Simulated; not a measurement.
# LiBaFe2O5, r2SCAN: a self-consistent calculation at fixed positions

Program: an electronic-structure code (development build), plane waves with its own PAW datasets. The cell is a known structure type with other elements put in, at an estimated volume. It was generated, and needn't be a real material.

## Input

Lengths are in Å, energies in eV and positions fractional. Keys for the starting density, mixing and convergence are left out.

```yaml
crystal:
  lattice:
    - [3.726009, 0.0, 0.0]
    - [0.0, 3.707196, 0.0]
    - [0.0, 0.0, 7.166502]
  atoms:
    - { symbol: Li, position: [0.0, 0.0, 0.5] }
    - { symbol: Ba, position: [0.0, 0.0, 0.0] }
    - { symbol: Fe, position: [0.5, 0.5, 0.26399] }
    - { symbol: Fe, position: [0.5, 0.5, 0.73601] }
    - { symbol: O, position: [0.5, 0.5, 0.0] }
    - { symbol: O, position: [0.5, 0.0, 0.3137] }
    - { symbol: O, position: [0.5, 0.0, 0.6863] }
    - { symbol: O, position: [0.0, 0.5, 0.3127] }
    - { symbol: O, position: [0.0, 0.5, 0.6873] }
kpoints:
  mp_grid: { grid: [5, 5, 3], shift: [0.5, 0.5, 0.0] }
magnetization:
  spin_polarized: false
scf:
  occupations: { method: fermi_dirac }
  lower_state_search: "off"
hamiltonian:
  pseudopotentials: { kind: paw }
  xc: r2scan
basis:
  ecutwfc: 500
```

## Result

- Free energy: -17984.9279 eV per cell, -1998.3253 eV per atom (its zero depends on the PAW datasets)
- Energy extrapolated to zero smearing: -17984.7560 eV per cell
- Valence electrons: 75
- k-points at the start of the run: 18
- Spin: not polarised

Electrons near each atom are the smooth valence density's integral over a sphere (radii in Å: Li 1.40, Ba 1.40, Fe 1.40, O 0.95). The spheres may overlap, only waves up to 11 Å⁻¹ are summed, and the values aren't ionic charges.

| Atom | Electrons |
|---|---|
| Li 1 | 2.88 |
| Ba 2 | 7.49 |
| Fe 3 | 16.73 |
| Fe 4 | 16.73 |
| O 5 | 5.77 |
| O 6 | 5.67 |
| O 7 | 5.67 |
| O 8 | 5.67 |
| O 9 | 5.67 |

Long-wave Fourier components of the smooth valence density, as its integral over the cell times exp(-iG·r), in electrons:

| h k l | d, Å | Re | Im |
|---|---|---|---|
| 0 0 1 | 7.167 | -0.38 | 0.00 |
| 1 0 0 | 3.726 | -23.0 | 0.00 |
| 0 1 0 | 3.707 | -23.0 | 0.00 |
| 0 0 2 | 3.583 | -26.6 | 0.00 |
| 1 0 1 | 3.306 | -0.62 | 0.00 |
| 1 0 -1 | 3.306 | -0.62 | 0.00 |
| 0 1 1 | 3.293 | -0.74 | 0.00 |
| 0 1 -1 | 3.293 | -0.74 | 0.00 |
| 1 1 0 | 2.628 | 12.9 | 0.00 |
| 1 -1 0 | 2.628 | 12.9 | 0.00 |
| 1 0 2 | 2.583 | 20.4 | 0.00 |
| 1 0 -2 | 2.583 | 20.4 | 0.00 |
| 0 1 2 | 2.576 | 20.5 | 0.00 |
| 0 1 -2 | 2.576 | 20.5 | 0.00 |

This state isn't known to be the ground state.
